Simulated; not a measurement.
# Na2O2Hg, LDA: a self-consistent calculation at fixed positions

Program: an electronic-structure code (development build), plane waves with its own PAW datasets. The cell is disordered. It was generated, and needn't be a real material.

## Input

Lengths are in Å, energies in eV and positions fractional. Keys for the starting density, mixing and convergence are left out.

```yaml
crystal:
  lattice:
    - [4.613144, 1.172697, -0.328177]
    - [-0.285753, 4.512087, 0.699959]
    - [-0.624439, -0.030935, 4.207258]
  atoms:
    - { symbol: Na, position: [0.235076, 0.816841, 0.212235] }
    - { symbol: Na, position: [0.851703, 0.401566, 0.481439] }
    - { symbol: O, position: [0.97152, 0.857468, 0.644561] }
    - { symbol: O, position: [0.733396, 0.761411, 0.908236] }
    - { symbol: Hg, position: [0.462138, 0.302854, 0.906791] }
kpoints:
  mp_grid: { grid: [4, 4, 5], shift: [0.5, 0.5, 0.5] }
magnetization:
  spin_polarized: false
scf:
  occupations: { method: fermi_dirac }
  lower_state_search: "off"
hamiltonian:
  pseudopotentials: { kind: paw }
  xc: lda
basis:
  ecutwfc: 420
```

## Result

- Free energy: -17562.7609 eV per cell, -3512.5522 eV per atom (its zero depends on the PAW datasets)
- Energy extrapolated to zero smearing: -17562.7532 eV per cell
- Valence electrons: 50
- k-points at the start of the run: 40
- Spin: not polarised

Electrons near each atom are the smooth valence density's integral over a sphere (radii in Å: Na 1.40, O 0.95, Hg 1.40). The spheres may overlap, only waves up to 11 Å⁻¹ are summed, and the values aren't ionic charges.

| Atom | Electrons |
|---|---|
| Na 1 | 8.30 |
| Na 2 | 8.37 |
| O 3 | 5.37 |
| O 4 | 5.33 |
| Hg 5 | 18.54 |

Long-wave Fourier components of the smooth valence density, as the integral over the cell of the density times exp(-iG·r), in electrons:

| h k l | d, Å | Re | Im |
|---|---|---|---|
| 1 0 0 | 4.558 | -5.61 | 0.99 |
| 0 1 0 | 4.419 | -4.54 | -3.02 |
| 0 0 1 | 4.076 | 8.32 | 7.33 |
| 1 1 0 | 3.572 | 5.37 | 8.96 |
| 1 0 -1 | 3.492 | -11.3 | -1.44 |
| 0 1 1 | 3.342 | 8.34 | -5.64 |
| 1 -1 0 | 2.883 | 1.94 | -17.5 |
| 1 -1 -1 | 2.749 | 7.67 | -18.8 |
| 0 1 -1 | 2.739 | -5.29 | -0.76 |
| 1 1 -1 | 2.731 | 9.46 | 18.9 |
| 1 0 1 | 2.725 | -22.5 | -10.3 |
| 1 1 1 | 2.644 | -13.4 | 6.96 |
| 2 0 0 | 2.279 | 0.81 | 9.29 |
| 2 0 -1 | 2.236 | 5.41 | -14.5 |

This state isn't known to be the ground state.
